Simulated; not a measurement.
# Pb6Ce2, r2SCAN: a self-consistent calculation at fixed positions

Program: an electronic-structure code (development build), plane waves with its own PAW datasets. The cell is strained, with displaced atoms. It was generated, and needn't be a real material.

## Input

Lengths are in Å, energies in eV and positions fractional. Keys for the starting density, mixing and convergence are left out.

```yaml
crystal:
  lattice:
    - [9.703009, 0.009265, -0.021482]
    - [0.004633, 4.806426, -0.036538]
    - [-0.010741, -0.036538, 4.848282]
  atoms:
    - { symbol: Pb, position: [0.975658, 0.54817, 0.466564] }
    - { symbol: Pb, position: [0.495577, 0.480393, 0.436894] }
    - { symbol: Pb, position: [0.25611, 0.911647, 0.484118] }
    - { symbol: Pb, position: [0.735173, 0.970029, 0.465115] }
    - { symbol: Pb, position: [0.252313, 0.474052, 0.073233] }
    - { symbol: Pb, position: [0.707623, 0.512055, 0.045323] }
    - { symbol: Ce, position: [0.032708, 0.005638, 0.008599] }
    - { symbol: Ce, position: [0.491185, 0.992763, 0.951811] }
kpoints:
  mp_grid: { grid: [2, 4, 4], shift: [0.0, 0.0, 0.0] }
magnetization:
  spin_polarized: false
scf:
  occupations: { method: fermi_dirac }
  lower_state_search: standard
hamiltonian:
  pseudopotentials: { kind: paw }
  xc: r2scan
basis:
  ecutwfc: 500
```

## Result

- Free energy: -84706.0705 eV per cell, -10588.2588 eV per atom (its zero depends on the PAW datasets)
- Energy extrapolated to zero smearing: -84705.8720 eV per cell
- Valence electrons: 108
- k-points at the start of the run: 20
- Spin: not polarised

Electrons near each atom are the smooth valence density's integral over a sphere (radii in Å: Pb 1.40, Ce 1.40). The spheres may overlap, only waves up to 11 Å⁻¹ are summed, and the values aren't ionic charges.

| Atom | Electrons |
|---|---|
| Pb 1 | 12.12 |
| Pb 2 | 12.23 |
| Pb 3 | 12.20 |
| Pb 4 | 12.11 |
| Pb 5 | 12.22 |
| Pb 6 | 12.18 |
| Ce 7 | 9.31 |
| Ce 8 | 9.36 |

Long-wave Fourier components of the smooth valence density, as its integral over the cell times exp(-iG·r), in electrons:

| h k l | d, Å | Re | Im |
|---|---|---|---|
| 1 0 0 | 9.703 | -5.69 | -1.70 |
| 2 0 0 | 4.851 | -5.03 | -4.83 |
| 0 0 1 | 4.848 | -6.07 | -15.6 |
| 0 1 0 | 4.806 | -6.61 | 8.64 |
| 1 0 -1 | 4.344 | -1.37 | -2.86 |
| 1 0 1 | 4.329 | -2.01 | -2.35 |
| 1 1 0 | 4.310 | 2.34 | 1.52 |
| 1 -1 0 | 4.303 | 1.29 | -4.63 |
| 0 1 -1 | 3.439 | -4.99 | -18.0 |
| 2 0 -1 | 3.437 | -2.67 | -12.6 |
| 2 0 1 | 3.422 | -4.70 | -2.87 |
| 2 1 0 | 3.417 | -5.97 | -5.23 |
| 2 -1 0 | 3.411 | -5.03 | 2.20 |
| 0 1 1 | 3.388 | -4.30 | 1.69 |

This state isn't known to be the ground state.
